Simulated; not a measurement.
# Cl6B2, r2SCAN: a self-consistent calculation at fixed positions

Program: an electronic-structure code (development build), plane waves with its own PAW datasets. The cell is a known structure type with other elements put in, at an estimated volume. It was generated, and needn't be a real material.

## Input

Lengths are in Å, energies in eV and positions fractional. Keys for the starting density, mixing and convergence are left out.

```yaml
crystal:
  lattice:
    - [5.929475, 0.0, 0.0]
    - [-2.964738, 5.135078, 0.0]
    - [0.0, 0.0, 6.319126]
  atoms:
    - { symbol: Cl, position: [0.03, 0.37, 0.25] }
    - { symbol: Cl, position: [0.66, 0.03, 0.75] }
    - { symbol: Cl, position: [0.63, 0.66, 0.25] }
    - { symbol: Cl, position: [0.97, 0.63, 0.75] }
    - { symbol: Cl, position: [0.34, 0.97, 0.25] }
    - { symbol: Cl, position: [0.37, 0.34, 0.75] }
    - { symbol: B, position: [0.3333, 0.6667, 0.25] }
    - { symbol: B, position: [0.6666, 0.3333, 0.75] }
kpoints:
  mp_grid: { grid: [4, 4, 3], shift: [0.0, 0.0, 0.0] }
magnetization:
  spin_polarized: false
scf:
  occupations: { method: fermi_dirac }
  lower_state_search: "off"
hamiltonian:
  pseudopotentials: { kind: paw }
  xc: r2scan
basis:
  ecutwfc: 500
```

## Result

- Free energy: -6822.9514 eV per cell, -852.8689 eV per atom (its zero depends on the PAW datasets)
- Energy extrapolated to zero smearing: -6822.9514 eV per cell
- Valence electrons: 48
- k-points at the start of the run: 20
- Spin: not polarised

Electrons near each atom are the smooth valence density's integral over a sphere (radii in Å: Cl 1.28, B 1.15). The spheres may overlap, only waves up to 11 Å⁻¹ are summed, and the values aren't ionic charges.

| Atom | Electrons |
|---|---|
| Cl 1 | 6.33 |
| Cl 2 | 6.33 |
| Cl 3 | 6.33 |
| Cl 4 | 6.33 |
| Cl 5 | 6.33 |
| Cl 6 | 6.33 |
| B 7 | 3.29 |
| B 8 | 3.29 |

Long-wave Fourier components of the smooth valence density, as its integral over the cell times exp(-iG·r), in electrons:

| h k l | d, Å | Re | Im |
|---|---|---|---|
| 0 1 0 | 5.135 | -4.66 | 0.00 |
| 1 -1 0 | 5.135 | -4.66 | 0.00 |
| 1 0 0 | 5.135 | -4.66 | 0.00 |
| 0 1 1 | 3.985 | 5.83 | 0.00 |
| 0 1 -1 | 3.985 | -5.83 | 0.00 |
| 1 -1 1 | 3.985 | 5.83 | 0.00 |
| 1 -1 -1 | 3.985 | -5.83 | 0.00 |
| 1 0 1 | 3.985 | -5.83 | 0.00 |
| 1 0 -1 | 3.985 | 5.83 | 0.00 |
| 0 0 2 | 3.160 | -24.9 | 0.00 |
| 1 -2 0 | 2.965 | -7.51 | 0.00 |
| 1 1 0 | 2.965 | -7.51 | 0.00 |
| 2 -1 0 | 2.965 | -7.51 | 0.00 |
| 0 1 2 | 2.691 | 2.50 | 0.00 |

This state isn't known to be the ground state.
